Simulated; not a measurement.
# Li4H4Rh, PBEsol: a self-consistent calculation at fixed positions

Program: an electronic-structure code (development build), plane waves with its own PAW datasets. The cell is strained, with displaced atoms. It was generated, and needn't be a real material.

## Input

Lengths are in Å, energies in eV and positions fractional. Keys for the starting density, mixing and convergence are left out.

```yaml
crystal:
  lattice:
    - [0.028619, 0.018501, 4.189411]
    - [3.178611, -3.243524, 2.102501]
    - [3.178952, 3.272484, -2.0584]
  atoms:
    - { symbol: Li, position: [0.24867, 0.165316, 0.619095] }
    - { symbol: Li, position: [0.36134, 0.375084, 0.161955] }
    - { symbol: Li, position: [0.794406, 0.836677, 0.44431] }
    - { symbol: Li, position: [0.585404, 0.540375, 0.764962] }
    - { symbol: H, position: [0.289961, 0.754903, 0.319003] }
    - { symbol: H, position: [0.075354, 0.639898, 0.803674] }
    - { symbol: H, position: [0.696018, 0.233701, 0.606955] }
    - { symbol: H, position: [0.993333, 0.342458, 0.251166] }
    - { symbol: Rh, position: [0.048564, 0.012985, 0.040998] }
kpoints:
  mp_grid: { grid: [5, 4, 4], shift: [0.0, 0.5, 0.5] }
magnetization:
  spin_polarized: false
scf:
  occupations: { method: fermi_dirac }
  lower_state_search: "off"
hamiltonian:
  pseudopotentials: { kind: paw }
  xc: pbesol
basis:
  ecutwfc: 420
```

## Result

- Free energy: -7215.6984 eV per cell, -801.7443 eV per atom (its zero depends on the PAW datasets)
- Energy extrapolated to zero smearing: -7215.6640 eV per cell
- Valence electrons: 33
- k-points at the start of the run: 40
- Spin: not polarised

Electrons near each atom are the smooth valence density's integral over a sphere (radii in Å: Li 1.40, H 0.66, Rh 1.40). The spheres may overlap, only waves up to 11 Å⁻¹ are summed, and the values aren't ionic charges.

| Atom | Electrons |
|---|---|
| Li 1 | 2.82 |
| Li 2 | 2.96 |
| Li 3 | 2.80 |
| Li 4 | 2.93 |
| H 5 | 0.65 |
| H 6 | 0.62 |
| H 7 | 0.63 |
| H 8 | 0.66 |
| Rh 9 | 16.24 |

Long-wave Fourier components of the smooth valence density, as its integral over the cell times exp(-iG·r), in electrons:

| h k l | d, Å | Re | Im |
|---|---|---|---|
| 0 0 1 | 4.577 | 10.3 | -2.76 |
| 0 1 0 | 4.536 | 11.4 | -2.31 |
| 1 0 0 | 3.541 | 10.0 | -4.56 |
| 1 1 0 | 3.520 | 10.1 | -3.32 |
| 1 1 -1 | 3.513 | 11.0 | -2.08 |
| 1 0 -1 | 3.476 | 12.1 | -1.10 |
| 0 1 -1 | 3.267 | 8.49 | 1.92 |
| 0 1 1 | 3.179 | 7.85 | -4.70 |
| 1 0 1 | 2.409 | 5.58 | -6.45 |
| 1 1 1 | 2.385 | 10.4 | -4.07 |
| 1 -1 0 | 2.383 | 12.5 | -2.37 |
| 1 2 -1 | 2.380 | 12.2 | -0.06 |
| 1 1 -2 | 2.378 | 6.31 | 1.71 |
| 1 2 0 | 2.365 | 4.67 | -2.90 |

This state isn't known to be the ground state.
